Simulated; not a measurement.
# Ag2Pb2Ba2, PBE: a self-consistent calculation at fixed positions

Program: an electronic-structure code (development build), plane waves with its own PAW datasets. The cell is a known structure type with other elements put in, then strained and with its atoms displaced. It was generated, and needn't be a real material.

## Input

Lengths are in Å, energies in eV and positions fractional. Keys for the starting density, mixing and convergence are left out.

```yaml
crystal:
  lattice:
    - [4.988205, -0.000485, -0.01016]
    - [-2.494522, 4.347263, -0.006548]
    - [-0.020575, -0.02719, 10.046184]
  atoms:
    - { symbol: Ag, position: [0.288657, 0.673129, 0.766729] }
    - { symbol: Ag, position: [0.650448, 0.318647, 0.259628] }
    - { symbol: Pb, position: [0.351795, 0.703267, 0.246042] }
    - { symbol: Pb, position: [0.647539, 0.344881, 0.757459] }
    - { symbol: Ba, position: [0.959187, 0.948492, 0.977794] }
    - { symbol: Ba, position: [0.979181, 0.990903, 0.4818] }
kpoints:
  mp_grid: { grid: [4, 4, 2], shift: [0.5, 0.5, 0.0] }
magnetization:
  spin_polarized: false
scf:
  occupations: { method: fermi_dirac }
  lower_state_search: "off"
hamiltonian:
  pseudopotentials: { kind: paw }
  xc: pbe
basis:
  ecutwfc: 420
```

## Result

- Free energy: -50894.9425 eV per cell, -8482.4904 eV per atom (its zero depends on the PAW datasets)
- Energy extrapolated to zero smearing: -50894.8423 eV per cell
- Valence electrons: 86
- k-points at the start of the run: 16
- Spin: not polarised

Electrons near each atom are the smooth valence density's integral over a sphere (radii in Å: Ag 1.40, Pb 1.40, Ba 1.40). The spheres may overlap, only waves up to 11 Å⁻¹ are summed, and the values aren't ionic charges.

| Atom | Electrons |
|---|---|
| Ag 1 | 18.04 |
| Ag 2 | 18.04 |
| Pb 3 | 12.09 |
| Pb 4 | 12.09 |
| Ba 5 | 7.34 |
| Ba 6 | 7.32 |

Long-wave Fourier components of the smooth valence density, as its integral over the cell times exp(-iG·r), in electrons:

| h k l | d, Å | Re | Im |
|---|---|---|---|
| 0 0 1 | 10.046 | 1.74 | 0.14 |
| 0 0 2 | 5.023 | -41.6 | 9.10 |
| 0 1 0 | 4.347 | -11.3 | 3.08 |
| 1 -1 0 | 4.327 | -17.3 | -4.62 |
| 1 0 0 | 4.326 | -13.9 | -0.35 |
| 0 1 -1 | 3.997 | 8.82 | 6.59 |
| 1 0 -1 | 3.982 | -11.4 | -6.71 |
| 0 1 1 | 3.982 | -10.7 | 0.23 |
| 1 -1 -1 | 3.975 | 4.93 | 1.94 |
| 1 -1 1 | 3.973 | -6.96 | -0.16 |
| 1 0 1 | 3.965 | 10.6 | 3.75 |
| 0 0 3 | 3.349 | -3.64 | 0.79 |
| 0 1 -2 | 3.296 | 26.5 | 1.20 |
| 1 0 -2 | 3.288 | 28.1 | 3.36 |

This state isn't known to be the ground state.
